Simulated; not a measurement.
# F12Ge2Na2, r2SCAN: a self-consistent calculation at fixed positions

Program: an electronic-structure code (development build), plane waves with its own PAW datasets. The cell is a known structure type with other elements put in, at an estimated volume, with no exact symmetry. It was generated, and needn't be a real material.

## Input

Lengths are in Å, energies in eV and positions fractional. Keys for the starting density, mixing and convergence are left out.

```yaml
crystal:
  lattice:
    - [5.17705787, -0.13195608, -0.08013681]
    - [-0.13195608, 5.05596862, 0.02710047]
    - [-0.13433774, 0.04543017, 8.72842788]
  atoms:
    - { symbol: F, position: [0.268115, 0.330232, 0.140364] }
    - { symbol: F, position: [0.624103, 0.22446, 0.628351] }
    - { symbol: F, position: [0.770779, 0.702359, 0.148458] }
    - { symbol: F, position: [0.333426, 0.747619, 0.62551] }
    - { symbol: F, position: [0.80221, 0.668096, 0.828315] }
    - { symbol: F, position: [0.359439, 0.755792, 0.319775] }
    - { symbol: F, position: [0.237854, 0.318067, 0.841436] }
    - { symbol: F, position: [0.650183, 0.228493, 0.363058] }
    - { symbol: Ge, position: [0.024489, 0.513359, 0.999203] }
    - { symbol: Ge, position: [0.509159, 0.030949, 0.502049] }
    - { symbol: Na, position: [0.98795, 0.012204, 0.252349] }
    - { symbol: Na, position: [0.050579, 0.018458, 0.762763] }
    - { symbol: F, position: [0.802766, 0.205087, 0.997379] }
    - { symbol: F, position: [0.799801, 0.771876, 0.522185] }
    - { symbol: F, position: [0.197472, 0.796892, 0.978615] }
    - { symbol: F, position: [0.229842, 0.214989, 0.509353] }
kpoints:
  mp_grid: { grid: [4, 4, 2], shift: [0.5, 0.5, 0.5] }
magnetization:
  spin_polarized: false
scf:
  occupations: { method: fermi_dirac }
  lower_state_search: "off"
hamiltonian:
  pseudopotentials: { kind: paw }
  xc: r2scan
total_charge: 2
basis:
  ecutwfc: 500
```

## Result

- Free energy: -21293.7814 eV per cell, -1330.8613 eV per atom (its zero depends on the PAW datasets)
- Energy extrapolated to zero smearing: -21293.3557 eV per cell
- Valence electrons: 128
- k-points at the start of the run: 16
- Spin: not polarised

Electrons near each atom are the smooth valence density's integral over a sphere (radii in Å: F 0.96, Ge 1.40, Na 1.40). The spheres may overlap, only waves up to 11 Å⁻¹ are summed, and the values aren't ionic charges.

| Atom | Electrons |
|---|---|
| F 1 | 6.51 |
| F 2 | 6.83 |
| F 3 | 6.48 |
| F 4 | 6.49 |
| F 5 | 6.50 |
| F 6 | 6.41 |
| F 7 | 6.54 |
| F 8 | 6.68 |
| Ge 9 | 13.77 |
| Ge 10 | 15.33 |
| Na 11 | 8.31 |
| Na 12 | 8.63 |
| F 13 | 6.56 |
| F 14 | 6.47 |
| F 15 | 6.75 |
| F 16 | 6.65 |

Long-wave Fourier components of the smooth valence density, as its integral over the cell times exp(-iG·r), in electrons:

| h k l | d, Å | Re | Im |
|---|---|---|---|
| 0 0 1 | 8.725 | -0.96 | 2.02 |
| 1 0 0 | 5.170 | 8.91 | -4.32 |
| 0 1 0 | 5.051 | 12.4 | -2.42 |
| 1 0 -1 | 4.508 | 30.9 | -6.71 |
| 1 0 1 | 4.390 | 37.6 | -0.37 |
| 0 1 1 | 4.389 | -26.3 | 3.06 |
| 0 0 2 | 4.362 | 17.3 | -2.01 |
| 0 1 -1 | 4.354 | -27.5 | 4.56 |
| 1 -1 0 | 3.709 | -4.15 | -4.21 |
| 1 1 0 | 3.524 | -9.72 | 7.87 |
| 1 -1 -1 | 3.450 | -2.96 | 2.95 |
| 1 0 -2 | 3.385 | -6.73 | -3.17 |
| 1 -1 1 | 3.379 | 8.38 | 4.02 |
| 0 1 2 | 3.317 | -3.60 | -2.95 |

This state isn't known to be the ground state.
